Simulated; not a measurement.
# O8S2Cd2, a composed functional: a self-consistent calculation at fixed positions

Program: an electronic-structure code (development build), plane waves with its own PAW datasets. The cell is strained, with displaced atoms. It was generated, and needn't be a real material.

## Input

Lengths are in Å, energies in eV and positions fractional. Keys for the starting density, mixing and convergence are left out.

```yaml
crystal:
  lattice:
    - [4.746701, -0.001003, -0.00923]
    - [-0.001008, 4.7736, 0.063146]
    - [-0.012883, 0.08775, 6.475138]
  atoms:
    - { symbol: O, position: [0.347092, 0.675676, 0.013462] }
    - { symbol: O, position: [0.662078, 0.171782, 0.500992] }
    - { symbol: S, position: [0.660583, 0.735667, 0.97916] }
    - { symbol: S, position: [0.330411, 0.238267, 0.500292] }
    - { symbol: O, position: [0.699787, 0.033306, 0.996058] }
    - { symbol: O, position: [0.308431, 0.515093, 0.485139] }
    - { symbol: Cd, position: [0.166985, 0.244447, 0.997086] }
    - { symbol: Cd, position: [0.872621, 0.76175, 0.497706] }
    - { symbol: O, position: [0.792517, 0.596392, 0.175501] }
    - { symbol: O, position: [0.777934, 0.617238, 0.82588] }
    - { symbol: O, position: [0.211481, 0.119358, 0.66583] }
    - { symbol: O, position: [0.181977, 0.098527, 0.327424] }
kpoints:
  mp_grid: { grid: [4, 4, 3], shift: [0.5, 0.5, 0.5] }
magnetization:
  spin_polarized: false
scf:
  occupations: { method: fermi_dirac, width: 0.1303 }
  lower_state_search: "off"
hamiltonian:
  pseudopotentials: { kind: paw }
  xc: { exchange: r2scan, correlation: pbesol }
basis:
  ecutwfc: 500
```

## Result

- Free energy: -22924.2823 eV per cell, -1910.3569 eV per atom (its zero depends on the PAW datasets)
- Energy extrapolated to zero smearing: -22924.2823 eV per cell
- Valence electrons: 100
- k-points at the start of the run: 24
- Spin: not polarised

Electrons near each atom are the smooth valence density's integral over a sphere (radii in Å: O 0.95, S 1.32, Cd 1.40). The spheres may overlap, only waves up to 11 Å⁻¹ are summed, and the values aren't ionic charges.

| Atom | Electrons |
|---|---|
| O 1 | 5.93 |
| O 2 | 5.84 |
| S 3 | 10.93 |
| S 4 | 11.29 |
| O 5 | 6.04 |
| O 6 | 6.23 |
| Cd 7 | 18.47 |
| Cd 8 | 18.51 |
| O 9 | 5.92 |
| O 10 | 6.31 |
| O 11 | 6.26 |
| O 12 | 6.00 |

Long-wave Fourier components of the smooth valence density, as the integral over the cell of the density times exp(-iG·r), in electrons:

| h k l | d, Å | Re | Im |
|---|---|---|---|
| 0 0 1 | 6.473 | -0.39 | -0.47 |
| 0 1 0 | 4.772 | 1.70 | -0.73 |
| 1 0 0 | 4.747 | 12.2 | -1.87 |
| 0 1 1 | 3.891 | -2.70 | -10.0 |
| 1 0 -1 | 3.835 | -3.00 | -7.54 |
| 1 0 1 | 3.821 | -4.47 | -9.78 |
| 0 1 -1 | 3.793 | -3.79 | -11.5 |
| 1 -1 0 | 3.366 | 32.3 | -3.64 |
| 1 1 0 | 3.365 | -28.1 | 0.29 |
| 0 0 2 | 3.237 | 41.1 | 1.61 |
| 1 -1 -1 | 3.013 | -1.41 | 18.6 |
| 1 1 1 | 3.006 | -4.28 | -24.1 |
| 1 1 -1 | 2.966 | -4.15 | -19.7 |
| 1 -1 1 | 2.960 | -1.41 | 20.3 |

This state isn't known to be the ground state.
